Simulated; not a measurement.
# B5Os3YCa, a composed functional: a self-consistent calculation at fixed positions

Program: an electronic-structure code (development build), plane waves with its own PAW datasets. The cell is a crystal's, with a point defect. It was generated, and needn't be a real material.

## Input

Lengths are in Å, energies in eV and positions fractional. Keys for the starting density, mixing and convergence are left out.

```yaml
crystal:
  lattice:
    - [0.003924, 4.06776, 0.046353]
    - [0.596489, -1.974143, 5.09812]
    - [6.645417, -2.027463, 0.013421]
  atoms:
    - { symbol: B, position: [0.423753, 0.998287, 0.306879] }
    - { symbol: B, position: [0.104345, 0.016997, 0.705463] }
    - { symbol: B, position: [0.475476, 0.991374, 0.902389] }
    - { symbol: B, position: [0.587706, 0.001801, 0.10658] }
    - { symbol: B, position: [0.695697, 0.511262, 0.496608] }
    - { symbol: Os, position: [0.863629, 0.863796, 0.393686] }
    - { symbol: Os, position: [0.617162, 0.144983, 0.605985] }
    - { symbol: Os, position: [0.010466, 0.987141, 0.981991] }
    - { symbol: "Y", position: [0.03545, 0.444041, 0.210717] }
    - { symbol: Ca, position: [0.337886, 0.557153, 0.741092] }
kpoints:
  mp_grid: { grid: [3, 2, 2], shift: [0, 0, 0] }
magnetization:
  spin_polarized: false
scf:
  occupations: { method: gaussian, width: 0.2851 }
hamiltonian:
  pseudopotentials: { kind: paw }
  xc: { preset: r2scan0, exx: 0.052 }
basis:
  ecutwfc: 500
```

## Result

The hybrid ran on the mesh above. Its free energy and density were then corrected to a 5×4×3 mesh, by adding the change that an r2SCAN run showed between the two meshes.

- Free energy: -40656.7954 eV per cell, -4065.6795 eV per atom (its zero depends on the PAW datasets)
- Valence electrons: 84
- k-points at the start of the run: 8
- Spin: not polarised

Electrons near each atom are the smooth valence density's integral over a sphere (radii in Å: B 1.15, Os 1.40, Y 1.40, Ca 1.40). The spheres may overlap, only waves up to 11 Å⁻¹ are summed, and the values aren't ionic charges.

| Atom | Electrons |
|---|---|
| B 1 | 3.18 |
| B 2 | 3.29 |
| B 3 | 3.91 |
| B 4 | 3.90 |
| B 5 | 3.46 |
| Os 6 | 15.43 |
| Os 7 | 15.31 |
| Os 8 | 15.39 |
| Y 9 | 8.80 |
| Ca 10 | 8.57 |

Long-wave Fourier components of the smooth valence density, as its integral over the cell times exp(-iG·r), in electrons:

| h k l | d, Å | Re | Im |
|---|---|---|---|
| 0 0 1 | 6.598 | -6.57 | 1.24 |
| 0 1 0 | 5.117 | 21.5 | 0.65 |
| 0 1 1 | 4.305 | 9.62 | 1.41 |
| 0 1 -1 | 3.825 | -3.48 | -0.14 |
| 1 0 0 | 3.704 | 8.67 | 8.48 |
| 1 -1 -1 | 3.651 | 6.76 | 5.98 |
| 1 0 -1 | 3.618 | 5.37 | 1.24 |
| 1 -1 0 | 3.565 | 4.11 | 3.64 |
| 0 0 2 | 3.299 | 3.30 | -0.92 |
| 1 0 1 | 2.945 | 14.5 | -23.4 |
| 0 1 2 | 2.940 | 3.69 | 5.77 |
| 1 -1 -2 | 2.920 | 9.41 | -29.0 |
| 1 0 -2 | 2.818 | 6.43 | 0.06 |
| 1 -1 1 | 2.792 | 3.87 | -0.20 |

This state isn't known to be the ground state.
